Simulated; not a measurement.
# RuTe, PBEsol: a self-consistent calculation at fixed positions

Program: an electronic-structure code (development build), plane waves with its own PAW datasets. The cell is a known structure type with other elements put in, at an estimated volume. It was generated, and needn't be a real material.

## Input

Lengths are in Å, energies in eV and positions fractional. Keys for the starting density, mixing and convergence are left out.

```yaml
crystal:
  lattice:
    - [0.0, 2.959091, 2.959091]
    - [2.959091, 0.0, 2.959091]
    - [2.959091, 2.959091, 0.0]
  atoms:
    - { symbol: Ru, position: [0.0, 0.0, 0.0] }
    - { symbol: Te, position: [0.25, 0.25, 0.25] }
kpoints:
  mp_grid: { grid: [5, 5, 5], shift: [0.0, 0.0, 0.0] }
magnetization:
  spin_polarized: false
scf:
  occupations: { method: fermi_dirac, width: 0.0202 }
  lower_state_search: "off"
hamiltonian:
  pseudopotentials: { kind: paw }
  xc: pbesol
basis:
  ecutwfc: 420
```

## Result

- Free energy: -12717.1151 eV per cell, -6358.5575 eV per atom (its zero depends on the PAW datasets)
- Energy extrapolated to zero smearing: -12717.1139 eV per cell
- Valence electrons: 32
- k-points at the start of the run: 10
- Spin: not polarised

Electrons near each atom are the smooth valence density's integral over a sphere (radii in Å: Ru 1.40, Te 1.40). The spheres may overlap, only waves up to 11 Å⁻¹ are summed, and the values aren't ionic charges.

| Atom | Electrons |
|---|---|
| Ru 1 | 15.19 |
| Te 2 | 14.29 |

Long-wave Fourier components of the smooth valence density, as its integral over the cell times exp(-iG·r), in electrons:

| h k l | d, Å | Re | Im |
|---|---|---|---|
| 0 0 1 | 3.417 | 10.7 | -10.3 |
| 0 1 0 | 3.417 | 10.7 | -10.3 |
| 1 0 0 | 3.417 | 10.7 | -10.3 |
| 1 1 1 | 3.417 | 10.7 | 10.3 |
| 0 1 1 | 2.959 | 0.32 | 0.00 |
| 1 0 1 | 2.959 | 0.32 | 0.00 |
| 1 1 0 | 2.959 | 0.32 | 0.00 |
| 0 1 -1 | 2.092 | 12.6 | 0.00 |
| 1 0 -1 | 2.092 | 12.6 | 0.00 |
| 1 1 2 | 2.092 | 12.6 | 0.00 |
| 1 2 1 | 2.092 | 12.6 | 0.00 |
| 1 -1 0 | 2.092 | 12.6 | 0.00 |
| 2 1 1 | 2.092 | 12.6 | 0.00 |
| 0 1 2 | 1.784 | 4.67 | 5.04 |

This state isn't known to be the ground state.
